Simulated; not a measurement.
# GeAg2S4Ba, a composed functional: a self-consistent calculation at fixed positions

Program: an electronic-structure code (development build), plane waves with its own PAW datasets. The cell is disordered. It was generated, and needn't be a real material.

## Input

Lengths are in Å, energies in eV and positions fractional. Keys for the starting density, mixing and convergence are left out.

```yaml
crystal:
  lattice:
    - [5.892268, -0.109047, -0.308464]
    - [-0.578831, 5.825645, -0.706318]
    - [0.682862, -0.32474, 5.851799]
  atoms:
    - { symbol: Ge, position: [0.045198, 0.397397, 0.890794] }
    - { symbol: Ag, position: [0.543119, 0.504342, 0.017105] }
    - { symbol: Ag, position: [0.246462, 0.870528, 0.917948] }
    - { symbol: S, position: [0.704331, 0.066384, 0.872662] }
    - { symbol: S, position: [0.812489, 0.835938, 0.318948] }
    - { symbol: S, position: [0.8463, 0.680299, 0.688108] }
    - { symbol: S, position: [0.928429, 0.303116, 0.299877] }
    - { symbol: Ba, position: [0.405403, 0.177685, 0.464873] }
kpoints:
  mp_grid: { grid: [3, 3, 3], shift: [0.5, 0.0, 0.0] }
magnetization:
  spin_polarized: false
scf:
  occupations: { method: methfessel_paxton, width: 0.0263 }
  lower_state_search: "off"
hamiltonian:
  pseudopotentials: { kind: paw }
  xc: { exchange: { slater: 0.14, rpw86: 0.86 }, correlation: pbe }
basis:
  ecutwfc: 420
```

## Result

- Free energy: -29109.0061 eV per cell, -3638.6258 eV per atom (its zero depends on the PAW datasets)
- Energy extrapolated to zero smearing: -29109.0060 eV per cell
- Valence electrons: 86
- k-points at the start of the run: 14
- Spin: not polarised

Electrons near each atom are the smooth valence density's integral over a sphere (radii in Å: Ge 1.40, Ag 1.40, S 1.32, Ba 1.40). The spheres may overlap, only waves up to 11 Å⁻¹ are summed, and the values aren't ionic charges.

| Atom | Electrons |
|---|---|
| Ge 1 | 12.61 |
| Ag 2 | 17.92 |
| Ag 3 | 17.87 |
| S 4 | 5.12 |
| S 5 | 5.02 |
| S 6 | 5.08 |
| S 7 | 5.10 |
| Ba 8 | 7.32 |

Long-wave Fourier components of the smooth valence density, as the integral over the cell of the density times exp(-iG·r), in electrons:

| h k l | d, Å | Re | Im |
|---|---|---|---|
| 1 0 0 | 5.859 | -2.29 | -4.54 |
| 0 0 1 | 5.793 | 32.0 | 11.6 |
| 0 1 0 | 5.766 | -8.72 | 0.82 |
| 0 1 -1 | 4.510 | -7.94 | 6.18 |
| 1 -1 0 | 4.332 | -1.57 | -7.82 |
| 1 0 1 | 4.217 | 3.59 | -3.42 |
| 1 0 -1 | 4.029 | -13.4 | -15.2 |
| 1 1 0 | 3.919 | 5.50 | -11.9 |
| 1 -1 1 | 3.788 | -1.63 | -10.7 |
| 0 1 1 | 3.764 | -16.3 | 7.33 |
| 1 1 -1 | 3.393 | 16.6 | -12.1 |
| 1 -1 -1 | 3.220 | -4.34 | 10.8 |
| 1 1 1 | 3.117 | 22.0 | -16.8 |
| 2 0 0 | 2.930 | 4.33 | -4.68 |

This state isn't known to be the ground state.
